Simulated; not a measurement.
# Sc6I2, a composed functional: a self-consistent calculation at fixed positions

Program: an electronic-structure code (development build), plane waves with its own PAW datasets. The cell is a known structure type with other elements put in, at an estimated volume. It was generated, and needn't be a real material.

## Input

Lengths are in Å, energies in eV and positions fractional. Keys for the starting density, mixing and convergence are left out.

```yaml
crystal:
  lattice:
    - [6.957273, 0.0, 0.0]
    - [-3.478637, 6.025176, 0.0]
    - [0.0, 0.0, 5.615877]
  atoms:
    - { symbol: Sc, position: [0.833, 0.167, 0.25] }
    - { symbol: Sc, position: [0.666, 0.833, 0.75] }
    - { symbol: Sc, position: [0.833, 0.666, 0.25] }
    - { symbol: Sc, position: [0.167, 0.833, 0.75] }
    - { symbol: Sc, position: [0.334, 0.167, 0.25] }
    - { symbol: Sc, position: [0.167, 0.334, 0.75] }
    - { symbol: I, position: [0.3333, 0.6667, 0.25] }
    - { symbol: I, position: [0.6666, 0.3333, 0.75] }
kpoints:
  mp_grid: { grid: [3, 3, 3], shift: [0.0, 0.0, 0.5] }
magnetization:
  spin_polarized: false
scf:
  occupations: { method: fermi_dirac }
  lower_state_search: "off"
hamiltonian:
  pseudopotentials: { kind: paw }
  xc: { exchange: r2scan, correlation: pbe }
total_charge: -1
basis:
  ecutwfc: 500
```

## Result

- Free energy: -27886.8437 eV per cell, -3485.8555 eV per atom (its zero depends on the PAW datasets)
- Energy extrapolated to zero smearing: -27886.6460 eV per cell
- Valence electrons: 101
- k-points at the start of the run: 8
- Spin: not polarised

Electrons near each atom are the smooth valence density's integral over a sphere (radii in Å: Sc 1.40, I 1.40). The spheres may overlap, only waves up to 11 Å⁻¹ are summed, and the values aren't ionic charges.

| Atom | Electrons |
|---|---|
| Sc 1 | 9.36 |
| Sc 2 | 9.36 |
| Sc 3 | 9.36 |
| Sc 4 | 9.36 |
| Sc 5 | 9.36 |
| Sc 6 | 9.36 |
| I 7 | 15.05 |
| I 8 | 15.05 |

Long-wave Fourier components of the smooth valence density, as its integral over the cell times exp(-iG·r), in electrons:

| h k l | d, Å | Re | Im |
|---|---|---|---|
| 0 1 0 | 6.025 | -5.30 | 0.00 |
| 1 0 0 | 6.025 | -5.31 | 0.00 |
| 1 -1 0 | 6.025 | -5.31 | 0.00 |
| 0 1 1 | 4.108 | 7.91 | 0.00 |
| 0 1 -1 | 4.108 | -7.91 | 0.00 |
| 1 0 1 | 4.108 | -7.90 | -0.01 |
| 1 0 -1 | 4.108 | 7.90 | 0.01 |
| 1 -1 1 | 4.108 | 7.90 | 0.01 |
| 1 -1 -1 | 4.108 | -7.90 | -0.01 |
| 1 1 0 | 3.479 | 8.99 | 0.01 |
| 1 -2 0 | 3.479 | 8.99 | 0.01 |
| 2 -1 0 | 3.479 | 8.99 | 0.01 |
| 0 2 0 | 3.013 | -29.1 | 0.00 |
| 2 0 0 | 3.013 | -29.1 | -0.01 |

This state isn't known to be the ground state.
